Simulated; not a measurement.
# Ge2B2P4, a composed functional: a self-consistent calculation at fixed positions

Program: an electronic-structure code (development build), plane waves with its own PAW datasets. The cell is a known structure type with other elements put in, at an estimated volume. It was generated, and needn't be a real material.

## Input

Lengths are in Å, energies in eV and positions fractional. Keys for the starting density, mixing and convergence are left out.

```yaml
crystal:
  lattice:
    - [0.0, 5.235929, 0.0]
    - [5.235929, 0.0, 0.0]
    - [2.617964, 2.617964, -5.159212]
  atoms:
    - { symbol: Ge, position: [0.5, 0.5, 0.0] }
    - { symbol: Ge, position: [0.25, 0.75, 0.5] }
    - { symbol: B, position: [0.0, 0.0, 0.0] }
    - { symbol: B, position: [0.75, 0.25, 0.5] }
    - { symbol: P, position: [0.375, 0.389, 0.75] }
    - { symbol: P, position: [0.611, 0.125, 0.25] }
    - { symbol: P, position: [0.875, 0.861, 0.75] }
    - { symbol: P, position: [0.139, 0.625, 0.25] }
kpoints:
  mp_grid: { grid: [4, 4, 4], shift: [0.0, 0.0, 0.0] }
magnetization:
  spin_polarized: false
scf:
  occupations: { method: cold, width: 0.0204 }
  lower_state_search: "off"
hamiltonian:
  pseudopotentials: { kind: paw }
  xc: { exchange: { rpbe: 0.14, b88: 0.86 }, correlation: lyp }
basis:
  ecutwfc: 420
```

## Result

- Free energy: -11955.9141 eV per cell, -1494.4893 eV per atom (its zero depends on the PAW datasets)
- Energy extrapolated to zero smearing: -11955.9135 eV per cell
- Valence electrons: 54
- k-points at the start of the run: 13
- Spin: not polarised

Electrons near each atom are the smooth valence density's integral over a sphere (radii in Å: Ge 1.40, B 1.15, P 1.39). The spheres may overlap, only waves up to 11 Å⁻¹ are summed, and the values aren't ionic charges.

| Atom | Electrons |
|---|---|
| Ge 1 | 13.63 |
| Ge 2 | 13.63 |
| B 3 | 2.37 |
| B 4 | 2.37 |
| P 5 | 4.78 |
| P 6 | 4.78 |
| P 7 | 4.78 |
| P 8 | 4.78 |

Long-wave Fourier components of the smooth valence density, as its integral over the cell times exp(-iG·r), in electrons:

| h k l | d, Å | Re | Im |
|---|---|---|---|
| 1 0 0 | 4.669 | -9.94 | -9.94 |
| 0 1 0 | 4.669 | -9.94 | 9.94 |
| 0 1 1 | 4.669 | -9.94 | -9.94 |
| 1 0 1 | 4.669 | -9.94 | 9.94 |
| 1 1 0 | 3.008 | 22.1 | 7.19 |
| 1 1 2 | 3.008 | 22.1 | -7.19 |
| 1 -1 1 | 3.008 | 22.1 | 7.19 |
| 1 -1 -1 | 3.008 | 22.1 | -7.19 |
| 0 1 -1 | 2.875 | -7.99 | -7.99 |
| 1 0 -1 | 2.875 | -7.99 | 7.99 |
| 0 1 2 | 2.875 | -7.99 | 7.99 |
| 1 0 2 | 2.875 | -7.99 | -7.99 |
| 0 2 1 | 2.618 | 14.9 | 0.00 |
| 2 0 1 | 2.618 | 14.9 | 0.00 |

This state isn't known to be the ground state.
